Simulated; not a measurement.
# TiSi2, HSE06: a self-consistent calculation at fixed positions

Program: an electronic-structure code (development build), plane waves with its own PAW datasets. The cell is a known structure type with other elements put in, at an estimated volume. It was generated, and needn't be a real material.

## Input

Lengths are in Å, energies in eV and positions fractional. Keys for the starting density, mixing and convergence are left out.

```yaml
crystal:
  lattice:
    - [0.0, 3.179802, 0.0]
    - [3.179802, 0.0, 0.0]
    - [1.589901, 1.589901, -3.900504]
  atoms:
    - { symbol: Ti, position: [0.0, 0.0, 0.0], spin: 1.0 }
    - { symbol: Si, position: [0.333, 0.333, 0.334] }
    - { symbol: Si, position: [0.667, 0.667, 0.666] }
kpoints:
  mp_grid: { grid: [6, 6, 5], shift: [0, 0, 0] }
magnetization:
  spin_polarized: true
scf:
  occupations: { method: fermi_dirac }
hamiltonian:
  pseudopotentials: { kind: paw }
  xc: hse06
basis:
  ecutwfc: 420
```

## Result

- Free energy: -3772.4273 eV per cell, -1257.4758 eV per atom (its zero depends on the PAW datasets)
- Energy extrapolated to zero smearing: -3772.3964 eV per cell
- Valence electrons: 20
- k-points at the start of the run: 55
- Spin: collinear
- Total spin moment of the cell: about 0.3 μB

Electrons near each atom are the smooth valence density's integral over a sphere (radii in Å: Ti 1.40, Si 1.40). The spheres may overlap, only waves up to 11 Å⁻¹ are summed, and the values aren't ionic charges. The spin moments are the program's own, from other spheres that don't overlap.

| Atom | Electrons | Spin moment, μB |
|---|---|---|
| Ti 1 | 11.39 | 0.14 |
| Si 2 | 3.74 | 0.03 |
| Si 3 | 3.74 | 0.03 |

Long-wave Fourier components of the smooth valence density, as its integral over the cell times exp(-iG·r), in electrons:

| h k l | d, Å | Re | Im |
|---|---|---|---|
| 0 0 1 | 3.901 | 6.86 | 0.00 |
| 0 1 0 | 2.945 | 6.20 | 0.00 |
| 0 1 1 | 2.945 | 6.20 | 0.00 |
| 1 0 0 | 2.945 | 6.20 | 0.00 |
| 1 0 1 | 2.945 | 6.20 | 0.00 |
| 1 1 1 | 2.248 | 5.96 | 0.00 |
| 1 -1 0 | 2.248 | 5.96 | 0.00 |
| 0 1 2 | 2.013 | 4.77 | 0.00 |
| 0 1 -1 | 2.013 | 4.78 | 0.00 |
| 1 0 2 | 2.013 | 4.77 | 0.00 |
| 1 0 -1 | 2.013 | 4.78 | 0.00 |
| 0 0 2 | 1.950 | 4.55 | 0.00 |
| 1 1 0 | 1.948 | 4.58 | 0.00 |
| 1 1 2 | 1.948 | 4.58 | 0.00 |

This state isn't known to be the ground state.
